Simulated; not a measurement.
# As14Pt3, a composed functional: a self-consistent calculation at fixed positions

Program: an electronic-structure code (development build), plane waves with its own PAW datasets. The system is an isolated atom, molecule or cluster in a periodic box.

## Input

Lengths are in Å, energies in eV and positions fractional. Keys for the starting density, mixing and convergence are left out.

```yaml
crystal:
  lattice:
    - [14.300514, 0.0, 0.0]
    - [0.0, 14.300514, 0.0]
    - [0.0, 0.0, 14.300514]
  atoms:
    - { symbol: As, position: [0.302600613, 0.393404331, 0.409196282] }
    - { symbol: As, position: [0.5, 0.393404331, 0.302600613] }
    - { symbol: Pt, position: [0.454598141, 0.348002472, 0.454598141] }
    - { symbol: As, position: [0.409196282, 0.302600613, 0.606595669] }
    - { symbol: As, position: [0.5, 0.5, 0.5] }
    - { symbol: As, position: [0.5, 0.393404331, 0.697399387] }
    - { symbol: As, position: [0.606595669, 0.302600613, 0.5] }
    - { symbol: As, position: [0.302600613, 0.5, 0.606595669] }
    - { symbol: As, position: [0.606595669, 0.590803718, 0.302600613] }
    - { symbol: As, position: [0.409196282, 0.590803718, 0.409196282] }
    - { symbol: Pt, position: [0.454598141, 0.545401859, 0.651997528] }
    - { symbol: As, position: [0.409196282, 0.697399387, 0.606595669] }
    - { symbol: As, position: [0.606595669, 0.590803718, 0.697399387] }
    - { symbol: As, position: [0.606595669, 0.697399387, 0.5] }
    - { symbol: As, position: [0.697399387, 0.393404331, 0.409196282] }
    - { symbol: As, position: [0.697399387, 0.5, 0.606595669] }
    - { symbol: Pt, position: [0.651997528, 0.545401859, 0.454598141] }
kpoints:
  mp_grid: { grid: [1, 1, 1], shift: [0.0, 0.0, 0.0] }
magnetization:
  spin_polarized: false
scf:
  occupations: { method: gaussian, width: 0.0637 }
  lower_state_search: "off"
hamiltonian:
  pseudopotentials: { kind: paw }
  xc: { exchange: { rpw86: 0.17, rpbe: 0.83 }, correlation: lda }
basis:
  ecutwfc: 420
```

## Result

- Free energy: -106555.6913 eV per cell, -6267.9818 eV per atom (its zero depends on the PAW datasets)
- Energy extrapolated to zero smearing: -106555.6510 eV per cell
- Valence electrons: 264
- k-points at the start of the run: 1
- Spin: not polarised

Electrons near each atom are the smooth valence density's integral over a sphere (radii in Å: As 1.40, Pt 1.40). The spheres may overlap, only waves up to 11 Å⁻¹ are summed, and the values aren't ionic charges.

| Atom | Electrons |
|---|---|
| As 1 | 13.80 |
| As 2 | 13.82 |
| Pt 3 | 17.52 |
| As 4 | 14.16 |
| As 5 | 14.68 |
| As 6 | 14.17 |
| As 7 | 14.17 |
| As 8 | 13.82 |
| As 9 | 13.80 |
| As 10 | 13.86 |
| Pt 11 | 17.52 |
| As 12 | 13.80 |
| As 13 | 14.16 |
| As 14 | 13.82 |
| As 15 | 14.16 |
| As 16 | 14.17 |
| Pt 17 | 17.52 |

Long-wave Fourier components of the smooth valence density, as its integral over the cell times exp(-iG·r), in electrons:

| h k l | d, Å | Re | Im |
|---|---|---|---|
| 0 0 1 | 14.300 | -190 | 17.1 |
| 0 1 0 | 14.300 | -190 | -17.1 |
| 1 0 0 | 14.300 | -190 | 17.1 |
| 0 1 1 | 10.112 | 120 | 4.30 |
| 0 1 -1 | 10.112 | 144 | 26.1 |
| 1 0 1 | 10.112 | 144 | -26.1 |
| 1 0 -1 | 10.112 | 120 | 4.30 |
| 1 1 0 | 10.112 | 120 | -4.30 |
| 1 -1 0 | 10.112 | 144 | -26.1 |
| 1 1 1 | 8.256 | -82.3 | 9.47 |
| 1 1 -1 | 8.256 | -82.3 | -9.47 |
| 1 -1 1 | 8.256 | -107 | 24.6 |
| 1 -1 -1 | 8.256 | -82.3 | 9.47 |
| 0 0 2 | 7.150 | 49.6 | -13.9 |

This state isn't known to be the ground state.
